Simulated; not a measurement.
# DyB6, PBE: a self-consistent calculation at fixed positions

Program: an electronic-structure code (development build), plane waves with its own PAW datasets. The cell is a known structure type with other elements put in, then strained and with its atoms displaced. It was generated, and needn't be a real material.

## Input

Lengths are in Å, energies in eV and positions fractional. Keys for the starting density, mixing and convergence are left out.

```yaml
crystal:
  lattice:
    - [4.090929, 0.013252, 0.00929]
    - [0.013252, 4.055375, 0.009972]
    - [0.00929, 0.009972, 4.106178]
  atoms:
    - { symbol: Dy, position: [0.019446, 0.958186, 0.018719] }
    - { symbol: B, position: [0.209899, 0.53795, 0.511744] }
    - { symbol: B, position: [0.503385, 0.239611, 0.500703] }
    - { symbol: B, position: [0.809566, 0.503211, 0.515539] }
    - { symbol: B, position: [0.46144, 0.816344, 0.480733] }
    - { symbol: B, position: [0.505272, 0.468058, 0.239533] }
    - { symbol: B, position: [0.526473, 0.506455, 0.776311] }
kpoints:
  mp_grid: { grid: [5, 5, 5], shift: [0.5, 0.5, 0.5] }
magnetization:
  spin_polarized: false
scf:
  occupations: { method: fermi_dirac }
  lower_state_search: "off"
hamiltonian:
  pseudopotentials: { kind: paw }
  xc: pbe
basis:
  ecutwfc: 420
```

## Result

- Free energy: -11538.0625 eV per cell, -1648.2946 eV per atom (its zero depends on the PAW datasets)
- Energy extrapolated to zero smearing: -11537.6713 eV per cell
- Valence electrons: 38
- k-points at the start of the run: 63
- Spin: not polarised

Electrons near each atom are the smooth valence density's integral over a sphere (radii in Å: Dy 1.40, B 1.15). The spheres may overlap, only waves up to 11 Å⁻¹ are summed, and the values aren't ionic charges.

| Atom | Electrons |
|---|---|
| Dy 1 | 17.85 |
| B 2 | 4.00 |
| B 3 | 4.21 |
| B 4 | 3.80 |
| B 5 | 3.67 |
| B 6 | 3.93 |
| B 7 | 3.79 |

Long-wave Fourier components of the smooth valence density, as its integral over the cell times exp(-iG·r), in electrons:

| h k l | d, Å | Re | Im |
|---|---|---|---|
| 0 0 1 | 4.106 | 7.39 | -1.70 |
| 1 0 0 | 4.091 | 8.19 | -1.99 |
| 0 1 0 | 4.055 | 7.51 | 3.97 |
| 1 0 1 | 2.905 | 13.4 | -2.22 |
| 0 1 1 | 2.892 | 13.8 | 1.26 |
| 1 0 -1 | 2.892 | 14.2 | 0.10 |
| 1 1 0 | 2.889 | 14.1 | 1.90 |
| 0 1 -1 | 2.878 | 13.4 | 4.69 |
| 1 -1 0 | 2.871 | 12.0 | -5.60 |
| 1 1 1 | 2.370 | 11.5 | -0.01 |
| 1 1 -1 | 2.356 | 10.5 | 2.52 |
| 1 -1 -1 | 2.353 | 11.7 | -2.47 |
| 1 -1 1 | 2.352 | 10.8 | -4.73 |
| 0 0 2 | 2.053 | 9.96 | -2.01 |

This state isn't known to be the ground state.
